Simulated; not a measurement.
# Fe2LuRu2, PBE: a self-consistent calculation at fixed positions

Program: an electronic-structure code (development build), plane waves with its own PAW datasets. The cell is a known structure type with other elements put in, then strained and with its atoms displaced. It was generated, and needn't be a real material.

## Input

Lengths are in Å, energies in eV and positions fractional. Keys for the starting density, mixing and convergence are left out.

```yaml
crystal:
  lattice:
    - [0.000775, 3.779775, 0.041605]
    - [3.692912, 0.000775, -0.08339]
    - [1.95522, 1.836204, -4.860643]
  atoms:
    - { symbol: Fe, position: [0.748107, 0.247652, 0.497335] }
    - { symbol: Fe, position: [0.242204, 0.739745, 0.488669] }
    - { symbol: Lu, position: [0.985965, 0.999448, 0.998142] }
    - { symbol: Ru, position: [0.376499, 0.386191, 0.247406] }
    - { symbol: Ru, position: [0.610292, 0.596715, 0.769604] }
kpoints:
  mp_grid: { grid: [5, 5, 4], shift: [0.0, 0.0, 0.5] }
magnetization:
  spin_polarized: false
scf:
  occupations: { method: fermi_dirac }
  lower_state_search: "off"
hamiltonian:
  pseudopotentials: { kind: paw }
  xc: pbe
basis:
  ecutwfc: 420
```

## Result

- Free energy: -35448.8757 eV per cell, -7089.7751 eV per atom (its zero depends on the PAW datasets)
- Energy extrapolated to zero smearing: -35448.7720 eV per cell
- Valence electrons: 89
- k-points at the start of the run: 50
- Spin: not polarised

Electrons near each atom are the smooth valence density's integral over a sphere (radii in Å: Fe 1.40, Lu 1.40, Ru 1.40). The spheres may overlap, only waves up to 11 Å⁻¹ are summed, and the values aren't ionic charges.

| Atom | Electrons |
|---|---|
| Fe 1 | 16.82 |
| Fe 2 | 16.86 |
| Lu 3 | 23.20 |
| Ru 4 | 16.09 |
| Ru 5 | 15.89 |

Long-wave Fourier components of the smooth valence density, as its integral over the cell times exp(-iG·r), in electrons:

| h k l | d, Å | Re | Im |
|---|---|---|---|
| 0 0 1 | 4.835 | -4.77 | -1.06 |
| 1 0 0 | 3.547 | 2.84 | 1.01 |
| 0 1 1 | 3.501 | 5.40 | 0.38 |
| 1 0 1 | 3.494 | 1.71 | 1.96 |
| 0 1 0 | 3.397 | 0.94 | -0.86 |
| 1 1 1 | 2.642 | 11.6 | -0.08 |
| 1 -1 0 | 2.639 | 11.5 | 1.32 |
| 0 1 2 | 2.484 | 24.6 | -0.40 |
| 1 0 -1 | 2.480 | 25.0 | 2.10 |
| 1 0 2 | 2.426 | 26.1 | 1.17 |
| 0 0 2 | 2.418 | 19.5 | 3.73 |
| 0 1 -1 | 2.375 | 22.8 | 0.79 |
| 1 -1 -1 | 2.364 | 33.9 | 0.01 |
| 1 1 2 | 2.335 | 32.8 | 4.69 |

This state isn't known to be the ground state.
